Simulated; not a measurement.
# RhLiO2, ωPBEh: a self-consistent calculation at fixed positions

Program: an electronic-structure code (development build), plane waves with its own PAW datasets. The cell matches entry 1008161 of the Crystallography Open Database, at 1.044 times its volume per atom.

## Input

Lengths are in Å, energies in eV and positions fractional. Keys for the starting density, mixing and convergence are left out.

```yaml
crystal:
  lattice:
    - [3.063806, 0.0, 0.0]
    - [-1.531903, 2.653337, 0.0]
    - [-1.531903, 0.884446, 4.835812]
  atoms:
    - { symbol: Rh, position: [0.0, 0.0, 0.0], spin: 1.0 }
    - { symbol: Li, position: [0.5, 0.5, 0.5], spin: 0.0 }
    - { symbol: O, position: [0.25, 0.75, 0.75], spin: 0.0 }
    - { symbol: O, position: [0.75, 0.25, 0.25], spin: 0.0 }
kpoints:
  mp_grid: { grid: [4, 4, 2], shift: [0, 0, 0] }
magnetization:
  spin_polarized: true
scf:
  occupations: { method: gaussian, width: 0.028 }
hamiltonian:
  pseudopotentials: { kind: paw }
  xc: wpbeh
basis:
  ecutwfc: 420
```

## Result

The hybrid ran on the mesh above. Its free energy and density were then corrected to a 7×7×4 mesh, by adding the change that a PBE run showed between the two meshes.

- Free energy: -7742.5714 eV per cell, -1935.6428 eV per atom (its zero depends on the PAW datasets)
- Valence electrons: 32
- k-points at the start of the run: 14
- Spin: collinear, with every site's spin moment under 0.01 μB

Electrons near each atom are the smooth valence density's integral over a sphere (radii in Å: Rh 1.40, Li 1.40, O 0.95). The spheres may overlap, only waves up to 11 Å⁻¹ are summed, and the values aren't ionic charges.

| Atom | Electrons |
|---|---|
| Rh 1 | 16.24 |
| Li 2 | 3.18 |
| O 3 | 5.65 |
| O 4 | 5.65 |

Long-wave Fourier components of the smooth valence density, as its integral over the cell times exp(-iG·r), in electrons:

| h k l | d, Å | Re | Im |
|---|---|---|---|
| 0 0 1 | 4.836 | 11.5 | 0.00 |
| 0 1 0 | 2.610 | 7.62 | 0.00 |
| 1 0 0 | 2.610 | 7.62 | 0.00 |
| 1 -1 -1 | 2.610 | 7.62 | 0.00 |
| 0 1 1 | 2.492 | 2.84 | 0.00 |
| 1 0 -1 | 2.492 | 2.84 | 0.00 |
| 1 -1 0 | 2.492 | 2.84 | 0.00 |
| 0 0 2 | 2.418 | 2.81 | 0.00 |
| 0 1 -1 | 2.142 | 15.4 | 0.00 |
| 1 0 1 | 2.142 | 15.4 | 0.00 |
| 1 -1 -2 | 2.142 | 15.4 | 0.00 |
| 0 1 2 | 1.958 | 5.07 | 0.00 |
| 1 0 -2 | 1.958 | 5.07 | 0.00 |
| 1 -1 1 | 1.958 | 5.07 | 0.00 |

This state isn't known to be the ground state.
